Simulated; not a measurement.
# CFH2, a composed functional: a self-consistent calculation at fixed positions

Program: an electronic-structure code (development build), plane waves with its own PAW datasets. The system is an isolated atom, molecule or cluster in a periodic box.

## Input

Lengths are in Å, energies in eV and positions fractional. Keys for the starting density, mixing and convergence are left out.

```yaml
crystal:
  lattice:
    - [8.415154, 0.0, 0.0]
    - [0.0, 9.961437, 0.0]
    - [0.0, 0.0, 10.203554]
  atoms:
    - { symbol: C, position: [0.528272996, 0.487607922, 0.52198463], spin: 1.0 }
    - { symbol: F, position: [0.492704521, 0.438511768, 0.404274372] }
    - { symbol: H, position: [0.497266392, 0.417875801, 0.595725628] }
    - { symbol: H, position: [0.471727004, 0.582124199, 0.538142497] }
kpoints:
  mp_grid: { grid: [1, 1, 1], shift: [0, 0, 0] }
magnetization:
  spin_polarized: true
scf:
  occupations: { method: fermi_dirac }
hamiltonian:
  pseudopotentials: { kind: paw }
  xc:
    exchange: pbe
    correlation: pbe
    exx: { coeff: 0.284, omega: 0.151 }
basis:
  ecutwfc: 420
```

## Result

- Free energy: -1088.5821 eV per cell, -272.1455 eV per atom (its zero depends on the PAW datasets)
- Valence electrons: 13
- k-points at the start of the run: 1
- Spin: collinear
- Total spin moment of the cell: about 1.0 μB

Electrons near each atom are the smooth valence density's integral over a sphere (radii in Å: C 1.06, F 0.96, H 0.66). The spheres may overlap, only waves up to 11 Å⁻¹ are summed, and the values aren't ionic charges. The spin moments are the program's own, from other spheres that don't overlap.

| Atom | Electrons | Spin moment, μB |
|---|---|---|
| C 1 | 4.68 | 0.17 |
| F 2 | 6.88 | 0.09 |
| H 3 | 0.93 | 0.00 |
| H 4 | 0.91 | 0.00 |

Long-wave Fourier components of the smooth valence density, as its integral over the cell times exp(-iG·r), in electrons:

| h k l | d, Å | Re | Im |
|---|---|---|---|
| 0 0 1 | 10.204 | -11.1 | -2.70 |
| 0 1 0 | 9.961 | -11.8 | -2.91 |
| 1 0 0 | 8.415 | -12.2 | 0.21 |
| 0 1 1 | 7.128 | 8.80 | 4.75 |
| 0 1 -1 | 7.128 | 11.4 | -0.13 |
| 1 0 1 | 6.492 | 10.2 | 2.39 |
| 1 0 -1 | 6.492 | 10.7 | -2.88 |
| 1 1 0 | 6.428 | 11.1 | 2.57 |
| 1 -1 0 | 6.428 | 11.1 | -3.01 |
| 1 1 1 | 5.439 | -8.03 | -4.27 |
| 1 1 -1 | 5.439 | -10.9 | 0.33 |
| 1 -1 1 | 5.439 | -10.5 | -0.01 |
| 1 -1 -1 | 5.439 | -8.47 | 4.94 |
| 0 0 2 | 5.102 | 6.43 | 3.96 |

This state isn't known to be the ground state.
